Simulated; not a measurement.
# Cu2Cr2O4, PBE +U: a self-consistent calculation at fixed positions

Program: an electronic-structure code (development build), plane waves with its own PAW datasets. The cell is a known structure type with other elements put in, at an estimated volume. It was generated, and needn't be a real material.

## Input

Lengths are in Å, energies in eV and positions fractional. Keys for the starting density, mixing and convergence are left out.

```yaml
crystal:
  lattice:
    - [2.73304736, 1.42533555, 0.0]
    - [-2.73304736, 4.27600864, 0.0]
    - [1.46952918, 0.0, -5.64159333]
  atoms:
    - { symbol: Cu, position: [0.25, 0.25, 0.5] }
    - { symbol: Cu, position: [0.75, 0.75, 0.5] }
    - { symbol: Cr, position: [0.0, 0.0, 0.0] }
    - { symbol: Cr, position: [0.5, 0.5, 0.0] }
    - { symbol: O, position: [0.124, 0.292, 0.857] }
    - { symbol: O, position: [0.624, 0.792, 0.857] }
    - { symbol: O, position: [0.376, 0.208, 0.143] }
    - { symbol: O, position: [0.876, 0.708, 0.143] }
kpoints:
  mp_grid: { grid: [6, 4, 3], shift: [0.0, 0.0, 0.0] }
magnetization:
  spin_polarized: true
scf:
  occupations: { method: fermi_dirac, width: 0.0636 }
hamiltonian:
  pseudopotentials: { kind: paw }
  xc: pbe
  hubbard:
    projectors: all-electron-ortho-atomic
    sites:
      - { species: Cr, l: d, u_eff: 3.37 }
      - { species: Cu, l: d, u_eff: 5.25 }
basis:
  ecutwfc: 420
```

## Result

- Free energy: -22267.0354 eV per cell, -2783.3794 eV per atom (its zero depends on the PAW datasets)
- Energy extrapolated to zero smearing: -22267.0350 eV per cell
- Valence electrons: 90
- k-points at the start of the run: 38 (the crystal's symmetry wasn't imposed)
- Spin: collinear
- Total spin moment of the cell: about -6.0 μB

Electrons near each atom are the smooth valence density's integral over a sphere (radii in Å: Cu 1.40, Cr 1.40, O 0.95). The spheres may overlap, only waves up to 11 Å⁻¹ are summed, and the values aren't ionic charges. The spin moments are the program's own, from other spheres that don't overlap.

| Atom | Electrons | Spin moment, μB |
|---|---|---|
| Cu 1 | 18.46 | -0.02 |
| Cu 2 | 18.46 | -0.02 |
| Cr 3 | 15.49 | -2.19 |
| Cr 4 | 15.49 | -2.19 |
| O 5 | 5.90 | 0.01 |
| O 6 | 5.90 | 0.01 |
| O 7 | 5.90 | 0.01 |
| O 8 | 5.90 | 0.01 |

Long-wave Fourier components of the smooth valence density, as its integral over the cell times exp(-iG·r), in electrons:

| h k l | d, Å | Re | Im |
|---|---|---|---|
| 0 0 1 | 5.642 | 3.33 | 0.00 |
| 0 0 2 | 2.821 | 42.3 | 0.00 |
| 1 -1 1 | 2.667 | -16.5 | 0.00 |
| 1 -1 0 | 2.645 | 52.7 | 0.00 |
| 0 2 0 | 2.510 | -23.8 | 0.00 |
| 1 1 0 | 2.510 | -23.8 | 0.00 |
| 0 2 -1 | 2.402 | 39.6 | 0.00 |
| 1 1 1 | 2.402 | 39.6 | 0.00 |
| 1 -1 2 | 2.230 | 26.2 | 0.00 |
| 0 2 1 | 2.197 | 26.4 | 0.00 |
| 1 1 -1 | 2.197 | 26.4 | 0.00 |
| 1 -1 -1 | 2.192 | 3.75 | 0.00 |
| 0 2 -2 | 1.997 | -1.39 | 0.00 |
| 1 1 2 | 1.997 | -1.39 | 0.00 |

This state isn't known to be the ground state.
